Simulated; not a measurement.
# GeCd2N4Ba, PBE: a self-consistent calculation at fixed positions

Program: an electronic-structure code (development build), plane waves with its own PAW datasets. The cell is a known structure type with other elements put in, then strained and with its atoms displaced. It was generated, and needn't be a real material.

## Input

Lengths are in Å, energies in eV and positions fractional. Keys for the starting density, mixing and convergence are left out.

```yaml
crystal:
  lattice:
    - [-3.028313, 3.213063, 3.497346]
    - [3.238363, -3.426441, 3.857975]
    - [2.912936, 3.311064, -3.679078]
  atoms:
    - { symbol: Ge, position: [0.507046, 0.503029, 0.008003] }
    - { symbol: Cd, position: [0.757196, 0.254964, 0.513268] }
    - { symbol: Cd, position: [0.247888, 0.750235, 0.497364] }
    - { symbol: "N", position: [0.534786, 0.539412, 0.381458] }
    - { symbol: "N", position: [0.471388, 0.843175, 0.994623] }
    - { symbol: "N", position: [0.149927, 0.153538, 0.623929] }
    - { symbol: "N", position: [0.849583, 0.470717, 0.001827] }
    - { symbol: Ba, position: [0.002734, 0.009631, 0.009079] }
kpoints:
  mp_grid: { grid: [4, 4, 4], shift: [0.5, 0.5, 0.5] }
magnetization:
  spin_polarized: false
scf:
  occupations: { method: fermi_dirac }
  lower_state_search: "off"
hamiltonian:
  pseudopotentials: { kind: paw }
  xc: pbe
basis:
  ecutwfc: 420
```

## Result

- Free energy: -28285.8142 eV per cell, -3535.7268 eV per atom (its zero depends on the PAW datasets)
- Energy extrapolated to zero smearing: -28285.6910 eV per cell
- Valence electrons: 84
- k-points at the start of the run: 32
- Spin: not polarised

Electrons near each atom are the smooth valence density's integral over a sphere (radii in Å: Ge 1.40, Cd 1.40, N 1.02, Ba 1.40). The spheres may overlap, only waves up to 11 Å⁻¹ are summed, and the values aren't ionic charges.

| Atom | Electrons |
|---|---|
| Ge 1 | 13.17 |
| Cd 2 | 18.64 |
| Cd 3 | 18.63 |
| N 4 | 4.57 |
| N 5 | 4.52 |
| N 6 | 4.55 |
| N 7 | 4.60 |
| Ba 8 | 7.37 |

Long-wave Fourier components of the smooth valence density, as its integral over the cell times exp(-iG·r), in electrons:

| h k l | d, Å | Re | Im |
|---|---|---|---|
| 0 1 -1 | 5.011 | -10.2 | -0.55 |
| 0 1 0 | 4.845 | -9.56 | 0.18 |
| 1 0 0 | 4.743 | -7.88 | 0.57 |
| 1 0 -1 | 4.585 | -8.38 | 0.24 |
| 1 -1 0 | 4.546 | -12.9 | 0.31 |
| 0 0 1 | 4.394 | -13.0 | 0.38 |
| 1 1 -1 | 3.669 | -21.3 | -0.16 |
| 1 -1 1 | 3.257 | 31.4 | -1.73 |
| 1 -1 -1 | 3.071 | 30.5 | 1.45 |
| 0 2 -1 | 2.974 | 39.0 | 10.6 |
| 1 1 0 | 2.820 | 37.1 | -12.0 |
| 1 1 -2 | 2.812 | 36.9 | -8.54 |
| 1 -2 1 | 2.786 | -3.08 | 7.51 |
| 2 0 -1 | 2.749 | 36.6 | 9.44 |

This state isn't known to be the ground state.
